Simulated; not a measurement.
# Hg4Se3AgCu4Cl4, r2SCAN: a self-consistent calculation at fixed positions

Program: an electronic-structure code (development build), plane waves with its own PAW datasets. The cell is a crystal's, with a point defect. It was generated, and needn't be a real material.

## Input

Lengths are in Å, energies in eV and positions fractional. Keys for the starting density, mixing and convergence are left out.

```yaml
crystal:
  lattice:
    - [7.070116, -0.034323, 0.014992]
    - [-0.063047, 12.74827, 0.045927]
    - [0.009181, 0.015311, 4.439694]
  atoms:
    - { symbol: Hg, position: [0.103585, 0.259557, 0.978823] }
    - { symbol: Hg, position: [0.902526, 0.740847, 0.963859] }
    - { symbol: Hg, position: [0.612281, 0.236704, 0.977517] }
    - { symbol: Hg, position: [0.389326, 0.770677, 0.007711] }
    - { symbol: Se, position: [0.342606, 0.113358, 0.991598] }
    - { symbol: Ag, position: [0.655096, 0.890464, 0.989057] }
    - { symbol: Se, position: [0.842207, 0.395065, 0.012424] }
    - { symbol: Se, position: [0.150559, 0.612035, 0.013551] }
    - { symbol: Cu, position: [0.242807, 0.042968, 0.495383] }
    - { symbol: Cu, position: [0.762358, 0.956556, 0.497757] }
    - { symbol: Cu, position: [0.729179, 0.448789, 0.506422] }
    - { symbol: Cu, position: [0.266371, 0.539984, 0.486429] }
    - { symbol: Cl, position: [0.358306, 0.372659, 0.473765] }
    - { symbol: Cl, position: [0.626014, 0.610513, 0.49489] }
    - { symbol: Cl, position: [0.857861, 0.127192, 0.481418] }
    - { symbol: Cl, position: [0.130847, 0.869803, 0.502399] }
kpoints:
  mp_grid: { grid: [3, 2, 4], shift: [0.0, 0.5, 0.5] }
magnetization:
  spin_polarized: false
scf:
  occupations: { method: fermi_dirac }
  lower_state_search: "off"
hamiltonian:
  pseudopotentials: { kind: paw }
  xc: r2scan
total_charge: 2
basis:
  ecutwfc: 500
```

## Result

- Free energy: -110226.7421 eV per cell, -6889.1714 eV per atom (its zero depends on the PAW datasets)
- Energy extrapolated to zero smearing: -110226.6164 eV per cell
- Valence electrons: 249
- k-points at the start of the run: 12
- Spin: not polarised

Electrons near each atom are the smooth valence density's integral over a sphere (radii in Å: Hg 1.40, Se 1.40, Ag 1.40, Cu 1.40, Cl 1.28). The spheres may overlap, only waves up to 11 Å⁻¹ are summed, and the values aren't ionic charges.

| Atom | Electrons |
|---|---|
| Hg 1 | 18.49 |
| Hg 2 | 18.51 |
| Hg 3 | 18.51 |
| Hg 4 | 18.52 |
| Se 5 | 15.08 |
| Ag 6 | 18.17 |
| Se 7 | 15.00 |
| Se 8 | 15.01 |
| Cu 9 | 18.21 |
| Cu 10 | 18.25 |
| Cu 11 | 18.36 |
| Cu 12 | 18.25 |
| Cl 13 | 6.17 |
| Cl 14 | 6.18 |
| Cl 15 | 6.15 |
| Cl 16 | 6.14 |

Long-wave Fourier components of the smooth valence density, as its integral over the cell times exp(-iG·r), in electrons:

| h k l | d, Å | Re | Im |
|---|---|---|---|
| 0 1 0 | 12.748 | 3.28 | 0.34 |
| 1 0 0 | 7.070 | -1.84 | 1.83 |
| 0 2 0 | 6.374 | 1.81 | 6.13 |
| 1 -1 0 | 6.209 | -14.1 | 0.43 |
| 1 1 0 | 6.157 | -12.4 | 2.00 |
| 1 -2 0 | 4.757 | 54.5 | 4.36 |
| 1 2 0 | 4.711 | -62.0 | -1.13 |
| 0 0 1 | 4.440 | 30.7 | 3.74 |
| 0 3 0 | 4.249 | -6.85 | 0.86 |
| 0 1 1 | 4.202 | 4.04 | 5.89 |
| 0 1 -1 | 4.183 | 2.25 | -0.32 |
| 1 0 1 | 3.767 | -3.27 | 2.98 |
| 1 0 -1 | 3.753 | 6.81 | 0.10 |
| 1 -3 0 | 3.658 | 22.4 | 3.12 |

This state isn't known to be the ground state.
